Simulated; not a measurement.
# S2, a composed functional: a self-consistent calculation at fixed positions

Program: an electronic-structure code (development build), plane waves with its own PAW datasets. The system is an isolated atom, molecule or cluster in a periodic box.

## Input

Lengths are in Å, energies in eV and positions fractional. Keys for the starting density, mixing and convergence are left out.

```yaml
crystal:
  lattice:
    - [12.093465, 0.0, 0.0]
    - [0.0, 11.377315, 0.0]
    - [0.0, 0.0, 10.959862]
  atoms:
    - { symbol: S, position: [0.258001, 0.383629, 0.512106] }
    - { symbol: S, position: [0.088304, 0.216819, 0.549691] }
kpoints:
  mp_grid: { grid: [1, 1, 1], shift: [0.0, 0.0, 0.0] }
magnetization:
  spin_polarized: false
scf:
  occupations: { method: fermi_dirac, width: 0.0138 }
  lower_state_search: "off"
hamiltonian:
  pseudopotentials: { kind: paw }
  xc: { exchange: { slater: 0.15, b88: 0.85 }, correlation: pbe }
basis:
  ecutwfc: 420
```

## Result

- Free energy: -1789.8619 eV per cell, -894.9309 eV per atom (its zero depends on the PAW datasets)
- Energy extrapolated to zero smearing: -1789.8427 eV per cell
- Valence electrons: 12
- k-points at the start of the run: 1
- Spin: not polarised

Electrons near each atom are the smooth valence density's integral over a sphere (radii in Å: S 1.32). The spheres may overlap, only waves up to 11 Å⁻¹ are summed, and the values aren't ionic charges.

| Atom | Electrons |
|---|---|
| S 1 | 4.69 |
| S 2 | 4.69 |

Long-wave Fourier components of the smooth valence density, as its integral over the cell times exp(-iG·r), in electrons:

| h k l | d, Å | Re | Im |
|---|---|---|---|
| 1 0 0 | 12.094 | 4.55 | -8.69 |
| 0 1 0 | 11.377 | -3.04 | -9.30 |
| 0 0 1 | 10.960 | -10.9 | 2.14 |
| 1 1 0 | 8.287 | -5.29 | -0.89 |
| 1 -1 0 | 8.287 | 7.40 | 7.59 |
| 1 0 1 | 8.121 | -2.76 | 9.28 |
| 1 0 -1 | 8.121 | -5.31 | 6.60 |
| 0 1 1 | 7.893 | 4.71 | 8.42 |
| 0 1 -1 | 7.893 | 1.02 | 8.39 |
| 1 1 1 | 6.610 | 5.96 | -0.16 |
| 1 1 -1 | 6.610 | 3.71 | 1.40 |
| 1 -1 1 | 6.610 | -8.08 | -5.58 |
| 1 -1 -1 | 6.610 | -5.36 | -8.21 |
| 2 0 0 | 6.047 | -2.70 | -3.90 |

This state isn't known to be the ground state.
